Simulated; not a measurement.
# Na4O6Pb4, RPBE: a self-consistent calculation at fixed positions

Program: an electronic-structure code (development build), plane waves with its own PAW datasets. The cell is a known structure type with other elements put in, at an estimated volume, with no exact symmetry. It was generated, and needn't be a real material.

## Input

Lengths are in Å, energies in eV and positions fractional. Keys for the starting density, mixing and convergence are left out.

```yaml
crystal:
  lattice:
    - [-4.01283982, 3.99558843, 4.00409138]
    - [3.99934692, -3.99730085, 3.9923099]
    - [4.01005627, 3.9945173, -4.00580279]
  atoms:
    - { symbol: Na, position: [0.037078, 0.043445, 0.042972] }
    - { symbol: Na, position: [0.510046, 0.004214, 0.454639] }
    - { symbol: Na, position: [0.454117, 0.497478, 0.990093] }
    - { symbol: Na, position: [0.992926, 0.443366, 0.50047] }
    - { symbol: O, position: [0.247313, 0.542481, 0.286924] }
    - { symbol: O, position: [0.747385, 0.950599, 0.196649] }
    - { symbol: O, position: [0.293017, 0.253856, 0.545598] }
    - { symbol: O, position: [0.206273, 0.746696, 0.961135] }
    - { symbol: O, position: [0.54157, 0.279126, 0.244066] }
    - { symbol: O, position: [0.96759, 0.218366, 0.754728] }
    - { symbol: Pb, position: [0.518745, 0.521066, 0.523393] }
    - { symbol: Pb, position: [0.492869, 0.99361, 0.982535] }
    - { symbol: Pb, position: [0.987864, 0.505182, 0.002331] }
    - { symbol: Pb, position: [0.998742, 0.988043, 0.50715] }
kpoints:
  mp_grid: { grid: [3, 3, 3], shift: [0.0, 0.5, 0.5] }
magnetization:
  spin_polarized: false
scf:
  occupations: { method: methfessel_paxton, width: 0.2471 }
  lower_state_search: "off"
hamiltonian:
  pseudopotentials: { kind: paw }
  xc: rpbe
basis:
  ecutwfc: 420
```

## Result

- Free energy: -57058.4131 eV per cell, -4075.6009 eV per atom (its zero depends on the PAW datasets)
- Energy extrapolated to zero smearing: -57058.4131 eV per cell
- Valence electrons: 128
- k-points at the start of the run: 14
- Spin: not polarised

Electrons near each atom are the smooth valence density's integral over a sphere (radii in Å: Na 1.40, O 0.95, Pb 1.40). The spheres may overlap, only waves up to 11 Å⁻¹ are summed, and the values aren't ionic charges.

| Atom | Electrons |
|---|---|
| Na 1 | 8.20 |
| Na 2 | 8.20 |
| Na 3 | 8.21 |
| Na 4 | 8.21 |
| O 5 | 5.70 |
| O 6 | 5.69 |
| O 7 | 5.70 |
| O 8 | 5.74 |
| O 9 | 5.69 |
| O 10 | 5.73 |
| Pb 11 | 12.22 |
| Pb 12 | 12.41 |
| Pb 13 | 12.42 |
| Pb 14 | 12.30 |

Long-wave Fourier components of the smooth valence density, as its integral over the cell times exp(-iG·r), in electrons:

| h k l | d, Å | Re | Im |
|---|---|---|---|
| 1 0 -1 | 5.668 | -0.48 | -10.7 |
| 1 -1 0 | 5.659 | -0.30 | 11.3 |
| 0 0 1 | 5.655 | 1.12 | -8.40 |
| 0 1 -1 | 5.653 | -0.33 | 12.2 |
| 1 0 0 | 5.651 | 0.27 | -9.65 |
| 0 1 0 | 5.649 | 0.03 | -9.88 |
| 1 -1 -1 | 4.005 | -18.5 | -2.42 |
| 1 1 -1 | 3.998 | -19.4 | 0.28 |
| 1 -1 1 | 3.995 | -18.7 | 1.56 |
| 2 -1 -1 | 3.272 | -3.91 | 8.63 |
| 1 0 -2 | 3.271 | -3.43 | -4.48 |
| 1 1 -2 | 3.269 | -3.06 | -6.00 |
| 2 0 -1 | 3.268 | 3.88 | -6.44 |
| 2 -1 0 | 3.266 | -2.76 | 7.23 |

This state isn't known to be the ground state.
